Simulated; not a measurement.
# La2Ge4B2Li, PBEsol: a self-consistent calculation at fixed positions

Program: an electronic-structure code (development build), plane waves with its own PAW datasets. The cell is a known structure type with other elements put in, at an estimated volume, with no exact symmetry. It was generated, and needn't be a real material.

## Input

Lengths are in Å, energies in eV and positions fractional. Keys for the starting density, mixing and convergence are left out.

```yaml
crystal:
  lattice:
    - [4.17866368, 0.00187137, -0.03437418]
    - [2.08457792, -10.61022067, -0.04788346]
    - [0.03623347, -0.01273617, -4.26322051]
  atoms:
    - { symbol: La, position: [0.168695, 0.66589, 0.00292] }
    - { symbol: La, position: [0.852845, 0.333026, 0.008404] }
    - { symbol: Ge, position: [0.045198, 0.900968, 0.459701] }
    - { symbol: Ge, position: [0.942978, 0.108518, 0.509605] }
    - { symbol: Ge, position: [0.419024, 0.114216, 0.988414] }
    - { symbol: Ge, position: [0.607723, 0.898109, 0.990685] }
    - { symbol: B, position: [0.265523, 0.424774, 0.516153] }
    - { symbol: B, position: [0.711721, 0.580873, 0.534354] }
    - { symbol: Li, position: [0.999867, 0.000277, 0.998664] }
kpoints:
  mp_grid: { grid: [5, 2, 4], shift: [0.5, 0.5, 0.5] }
magnetization:
  spin_polarized: false
scf:
  occupations: { method: fermi_dirac }
  lower_state_search: "off"
hamiltonian:
  pseudopotentials: { kind: paw }
  xc: pbesol
basis:
  ecutwfc: 420
```

## Result

- Free energy: -29841.5788 eV per cell, -3315.7310 eV per atom (its zero depends on the PAW datasets)
- Energy extrapolated to zero smearing: -29841.4839 eV per cell
- Valence electrons: 87
- k-points at the start of the run: 20
- Spin: not polarised

Electrons near each atom are the smooth valence density's integral over a sphere (radii in Å: La 1.40, Ge 1.40, B 1.15, Li 1.40). The spheres may overlap, only waves up to 11 Å⁻¹ are summed, and the values aren't ionic charges.

| Atom | Electrons |
|---|---|
| La 1 | 8.14 |
| La 2 | 8.16 |
| Ge 3 | 13.12 |
| Ge 4 | 13.09 |
| Ge 5 | 13.04 |
| Ge 6 | 13.05 |
| B 7 | 2.12 |
| B 8 | 2.13 |
| Li 9 | 4.02 |

Long-wave Fourier components of the smooth valence density, as its integral over the cell times exp(-iG·r), in electrons:

| h k l | d, Å | Re | Im |
|---|---|---|---|
| 0 1 0 | 10.611 | 30.3 | -1.41 |
| 0 2 0 | 5.306 | 8.96 | -0.93 |
| 0 0 1 | 4.263 | 11.3 | -0.46 |
| 1 0 0 | 4.100 | 11.0 | 1.86 |
| 1 1 0 | 4.099 | 5.52 | 2.46 |
| 0 1 1 | 3.964 | 1.43 | -0.95 |
| 0 1 -1 | 3.947 | -2.32 | 0.91 |
| 1 -1 0 | 3.599 | -0.42 | 2.05 |
| 1 2 0 | 3.596 | -9.04 | 2.92 |
| 0 3 0 | 3.537 | -5.43 | 1.94 |
| 0 2 1 | 3.333 | -1.74 | 0.31 |
| 0 2 -1 | 3.313 | -8.68 | 0.25 |
| 1 1 1 | 2.981 | -29.9 | -1.10 |
| 1 -2 0 | 2.979 | 9.20 | -0.65 |

This state isn't known to be the ground state.
